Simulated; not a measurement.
# Al4Cu2Mg2, r2SCAN +U: a self-consistent calculation at fixed positions

Program: an electronic-structure code (development build), plane waves with its own PAW datasets. The cell is a slab in vacuum. It was generated, and needn't be a real material.

## Input

Lengths are in Å, energies in eV and positions fractional. Keys for the starting density, mixing and convergence are left out.

```yaml
crystal:
  lattice:
    - [4.098914, 0.0, 0.0]
    - [0.041196, -7.30719, 0.0]
    - [0.0, 0.0, 21.17228155]
  atoms:
    - { symbol: Al, position: [0.756247, 0.953622, 0.56507908] }
    - { symbol: Al, position: [0.748, 0.423974, 0.4347704] }
    - { symbol: Al, position: [0.749897, 0.058783, 0.44617139] }
    - { symbol: Al, position: [0.732732, 0.559499, 0.56440397] }
    - { symbol: Cu, position: [0.255365, 0.744144, 0.5985317] }
    - { symbol: Cu, position: [0.244211, 0.243276, 0.40146831] }
    - { symbol: Mg, position: [0.220748, 0.756178, 0.46978131] }
    - { symbol: Mg, position: [0.279567, 0.269411, 0.5337625] }
kpoints:
  mp_grid: { grid: [5, 3, 1], shift: [0.0, 0.0, 0.0] }
magnetization:
  spin_polarized: false
scf:
  occupations: { method: fermi_dirac }
  lower_state_search: "off"
hamiltonian:
  pseudopotentials: { kind: paw }
  xc: r2scan
  hubbard:
    projectors: all-electron-ortho-atomic
    sites: [{ species: Cu, l: d, u: 5.38, j: 0.56 }]
efield:
  axis: 3
  dipole_correction: true
  amplitude: 0.187
basis:
  ecutwfc: 500
```

## Result

- Free energy: -19271.7888 eV per cell, -2408.9736 eV per atom (its zero depends on the PAW datasets)
- Energy extrapolated to zero smearing: -19271.7335 eV per cell
- Valence electrons: 70
- k-points at the start of the run: 8
- Spin: not polarised

Electrons near each atom are the smooth valence density's integral over a sphere (radii in Å: Al 1.40, Cu 1.40, Mg 1.40). The spheres may overlap, only waves up to 11 Å⁻¹ are summed, and the values aren't ionic charges.

| Atom | Electrons |
|---|---|
| Al 1 | 1.87 |
| Al 2 | 1.92 |
| Al 3 | 1.96 |
| Al 4 | 1.89 |
| Cu 5 | 18.42 |
| Cu 6 | 18.42 |
| Mg 7 | 8.71 |
| Mg 8 | 8.74 |

Eigenvalues of the Hubbard occupation matrices (for one spin):

- Cu 5 3d: 0.97 0.99 0.99 0.99 0.99
- Cu 6 3d: 0.97 0.99 0.99 0.99 0.99

Long-wave Fourier components of the smooth valence density, as its integral over the cell times exp(-iG·r), in electrons:

| h k l | d, Å | Re | Im |
|---|---|---|---|
| 0 0 1 | 21.172 | -60.8 | 0.34 |
| 0 0 2 | 10.586 | 37.2 | -0.59 |
| 0 1 0 | 7.307 | -0.50 | -0.34 |
| 0 0 3 | 7.057 | -8.35 | 0.68 |
| 0 1 1 | 6.907 | -18.0 | -0.72 |
| 0 1 -1 | 6.907 | 18.9 | 1.26 |
| 0 1 2 | 6.014 | 28.2 | 1.63 |
| 0 1 -2 | 6.014 | -28.9 | -1.80 |
| 0 0 4 | 5.293 | -15.1 | -0.60 |
| 0 1 3 | 5.076 | -25.5 | -2.15 |
| 0 1 -3 | 5.076 | 26.0 | 1.82 |
| 0 1 4 | 4.287 | 10.9 | 2.21 |
| 0 1 -4 | 4.287 | -11.2 | -1.35 |
| 0 0 5 | 4.234 | 26.0 | 0.42 |

This state isn't known to be the ground state.
